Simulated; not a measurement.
# La2Ni2W4, r2SCAN: a self-consistent calculation at fixed positions

Program: an electronic-structure code (development build), plane waves with its own PAW datasets. The cell is a known structure type with other elements put in, then strained and with its atoms displaced. It was generated, and needn't be a real material.

## Input

Lengths are in Å, energies in eV and positions fractional. Keys for the starting density, mixing and convergence are left out.

```yaml
crystal:
  lattice:
    - [4.188595, 0.005882, -0.000584]
    - [2.087128, -5.113027, 0.003781]
    - [0.001156, 0.00661, -8.311309]
  atoms:
    - { symbol: La, position: [0.422342, 0.11714, 0.748522] }
    - { symbol: La, position: [0.549955, 0.865163, 0.247764] }
    - { symbol: Ni, position: [0.727694, 0.554466, 0.75802] }
    - { symbol: Ni, position: [0.267915, 0.443066, 0.233392] }
    - { symbol: W, position: [0.144754, 0.703853, 0.947446] }
    - { symbol: W, position: [0.820298, 0.33733, 0.445767] }
    - { symbol: W, position: [0.836385, 0.337603, 0.048086] }
    - { symbol: W, position: [0.13965, 0.689616, 0.55951] }
kpoints:
  mp_grid: { grid: [5, 4, 2], shift: [0.5, 0.0, 0.5] }
magnetization:
  spin_polarized: false
scf:
  occupations: { method: fermi_dirac, width: 0.0366 }
  lower_state_search: "off"
hamiltonian:
  pseudopotentials: { kind: paw }
  xc: r2scan
basis:
  ecutwfc: 500
```

## Result

- Free energy: -65802.4311 eV per cell, -8225.3039 eV per atom (its zero depends on the PAW datasets)
- Energy extrapolated to zero smearing: -65802.4027 eV per cell
- Valence electrons: 114
- k-points at the start of the run: 20
- Spin: not polarised

Electrons near each atom are the smooth valence density's integral over a sphere (radii in Å: La 1.40, Ni 1.38, W 1.40). The spheres may overlap, only waves up to 11 Å⁻¹ are summed, and the values aren't ionic charges.

| Atom | Electrons |
|---|---|
| La 1 | 8.23 |
| La 2 | 8.24 |
| Ni 3 | 17.76 |
| Ni 4 | 17.74 |
| W 5 | 12.13 |
| W 6 | 12.06 |
| W 7 | 12.16 |
| W 8 | 12.08 |

Long-wave Fourier components of the smooth valence density, as its integral over the cell times exp(-iG·r), in electrons:

| h k l | d, Å | Re | Im |
|---|---|---|---|
| 0 0 1 | 8.311 | 3.06 | 0.81 |
| 0 1 0 | 5.116 | -38.9 | 2.39 |
| 0 1 -1 | 4.360 | 11.8 | -1.28 |
| 0 1 1 | 4.354 | -15.0 | 1.55 |
| 0 0 2 | 4.156 | -12.3 | -2.00 |
| 1 0 0 | 3.880 | 6.14 | 0.91 |
| 1 1 0 | 3.873 | 2.01 | -1.95 |
| 1 0 1 | 3.517 | -15.2 | -0.15 |
| 1 0 -1 | 3.515 | 15.9 | -2.44 |
| 1 1 -1 | 3.511 | -15.1 | -0.67 |
| 1 1 1 | 3.510 | 14.6 | 0.22 |
| 0 1 -2 | 3.228 | 9.93 | -1.25 |
| 0 1 2 | 3.223 | 8.48 | 1.98 |
| 1 0 2 | 2.837 | 16.6 | 1.60 |

This state isn't known to be the ground state.
